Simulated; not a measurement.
# V2O6Ca2, PBE +U: a self-consistent calculation at fixed positions

Program: an electronic-structure code (development build), plane waves with its own PAW datasets. The cell is a known structure type with other elements put in, at an estimated volume. It was generated, and needn't be a real material.

## Input

Lengths are in Å, energies in eV and positions fractional. Keys for the starting density, mixing and convergence are left out.

```yaml
crystal:
  lattice:
    - [0.0, 3.9149614, 3.9149614]
    - [3.9149614, 0.0, 3.9149614]
    - [3.9149614, 3.9149614, 0.0]
  symmetry: { detect: false, time_reversal: true }
  atoms:
    - { symbol: V, position: [0.0, 0.0, 0.0], spin: 1.0 }
    - { symbol: V, position: [0.5, 0.5, 0.5], spin: 1.0 }
    - { symbol: O, position: [0.75, 0.25, 0.25] }
    - { symbol: O, position: [0.25, 0.75, 0.75] }
    - { symbol: O, position: [0.25, 0.75, 0.25] }
    - { symbol: O, position: [0.75, 0.25, 0.75] }
    - { symbol: O, position: [0.25, 0.25, 0.75] }
    - { symbol: O, position: [0.75, 0.75, 0.25] }
    - { symbol: Ca, position: [0.25, 0.25, 0.25] }
    - { symbol: Ca, position: [0.75, 0.75, 0.75] }
kpoints:
  mp_grid: { grid: [4, 4, 4], shift: [0.0, 0.0, 0.0] }
magnetization:
  spin_polarized: true
scf:
  occupations: { method: fermi_dirac, width: 0.0865 }
hamiltonian:
  pseudopotentials: { kind: paw }
  xc: pbe
  hubbard:
    projectors: all-electron-ortho-atomic
    sites: [{ species: V, l: d, u_eff: 1.89 }]
basis:
  ecutwfc: 420
```

## Result

- Free energy: -12871.0928 eV per cell, -1287.1093 eV per atom (its zero depends on the PAW datasets)
- Energy extrapolated to zero smearing: -12871.0659 eV per cell
- Valence electrons: 82
- k-points at the start of the run: 36
- Spin: collinear
- Total spin moment of the cell: about 2.0 μB

Electrons near each atom are the smooth valence density's integral over a sphere (radii in Å: V 1.40, O 0.95, Ca 1.40). The spheres may overlap, only waves up to 11 Å⁻¹ are summed, and the values aren't ionic charges. The spin moments are the program's own, from other spheres that don't overlap.

| Atom | Electrons | Spin moment, μB |
|---|---|---|
| V 1 | 13.09 | 0.87 |
| V 2 | 13.09 | 0.87 |
| O 3 | 5.69 | -0.04 |
| O 4 | 5.69 | -0.04 |
| O 5 | 5.69 | -0.04 |
| O 6 | 5.69 | -0.04 |
| O 7 | 5.69 | -0.05 |
| O 8 | 5.69 | -0.05 |
| Ca 9 | 8.31 | 0.00 |
| Ca 10 | 8.31 | 0.00 |

Long-wave Fourier components of the smooth valence density, as the integral over the cell of the density times exp(-iG·r), in electrons:

| h k l | d, Å | Re | Im |
|---|---|---|---|
| 0 1 1 | 3.915 | 15.9 | 0.00 |
| 1 0 1 | 3.915 | 15.9 | 0.00 |
| 1 1 0 | 3.915 | 15.9 | 0.00 |
| 0 1 -1 | 2.768 | 17.2 | 0.00 |
| 1 0 -1 | 2.768 | 17.2 | 0.00 |
| 1 1 2 | 2.768 | 17.3 | 0.00 |
| 1 2 1 | 2.768 | 17.2 | 0.00 |
| 1 -1 0 | 2.768 | 17.2 | 0.00 |
| 2 1 1 | 2.768 | 17.2 | 0.00 |
| 0 1 2 | 2.361 | -0.05 | 0.00 |
| 1 0 2 | 2.361 | -0.05 | 0.00 |
| 1 1 -1 | 2.361 | 0.05 | 0.00 |
| 1 2 0 | 2.361 | 0.06 | 0.00 |
| 1 2 2 | 2.361 | -0.05 | 0.00 |

This state isn't known to be the ground state.
